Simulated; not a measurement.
# Ag2ErIn, r2SCAN +U: a self-consistent calculation at fixed positions

Program: an electronic-structure code (development build), plane waves with its own PAW datasets. The cell is a known structure type with other elements put in, at an estimated volume. It was generated, and needn't be a real material.

## Input

Lengths are in Å, energies in eV and positions fractional. Keys for the starting density, mixing and convergence are left out.

```yaml
crystal:
  lattice:
    - [0.0, 3.496536, 3.496536]
    - [3.496536, 0.0, 3.496536]
    - [3.496536, 3.496536, 0.0]
  symmetry: { detect: false, time_reversal: true }
  atoms:
    - { symbol: Ag, position: [0.25, 0.25, 0.25] }
    - { symbol: Ag, position: [0.75, 0.75, 0.75] }
    - { symbol: Er, position: [0.0, 0.0, 0.0] }
    - { symbol: In, position: [0.5, 0.5, 0.5] }
kpoints:
  mp_grid: { grid: [5, 5, 5], shift: [0.0, 0.0, 0.0] }
magnetization:
  spin_polarized: false
scf:
  occupations: { method: fermi_dirac, width: 0.0171 }
hamiltonian:
  pseudopotentials: { kind: paw }
  xc: r2scan
  hubbard:
    projectors: all-electron-ortho-atomic
    sites: [{ species: In, l: d, u_eff: 3.72 }]
basis:
  ecutwfc: 500
```

## Result

- Free energy: -32917.4961 eV per cell, -8229.3740 eV per atom (its zero depends on the PAW datasets)
- Energy extrapolated to zero smearing: -32917.4735 eV per cell
- Valence electrons: 73
- k-points at the start of the run: 63
- Spin: not polarised

Electrons near each atom are the smooth valence density's integral over a sphere (radii in Å: Ag 1.40, Er 1.40, In 1.40). The spheres may overlap, only waves up to 11 Å⁻¹ are summed, and the values aren't ionic charges.

| Atom | Electrons |
|---|---|
| Ag 1 | 18.12 |
| Ag 2 | 18.12 |
| Er 3 | 19.98 |
| In 4 | 11.46 |

Eigenvalues of the Hubbard occupation matrices (for one spin):

- In 4 4d: 1.00 1.00 1.00 1.00 1.00

Long-wave Fourier components of the smooth valence density, as its integral over the cell times exp(-iG·r), in electrons:

| h k l | d, Å | Re | Im |
|---|---|---|---|
| 0 1 0 | 4.037 | 7.60 | 0.00 |
| 1 0 0 | 4.037 | 7.60 | 0.00 |
| 0 0 1 | 4.037 | 7.60 | 0.00 |
| 1 1 1 | 4.037 | 7.60 | 0.00 |
| 1 1 0 | 3.497 | -3.50 | 0.00 |
| 0 1 1 | 3.497 | -3.50 | 0.00 |
| 1 0 1 | 3.497 | -3.50 | 0.00 |
| 1 -1 0 | 2.472 | 40.2 | 0.00 |
| 0 1 -1 | 2.472 | 40.2 | 0.00 |
| 1 0 -1 | 2.472 | 40.2 | 0.00 |
| 1 2 1 | 2.472 | 40.2 | 0.00 |
| 2 1 1 | 2.472 | 40.2 | 0.00 |
| 1 1 2 | 2.472 | 40.2 | 0.00 |
| 1 -1 1 | 2.108 | 5.83 | 0.00 |

This state isn't known to be the ground state.
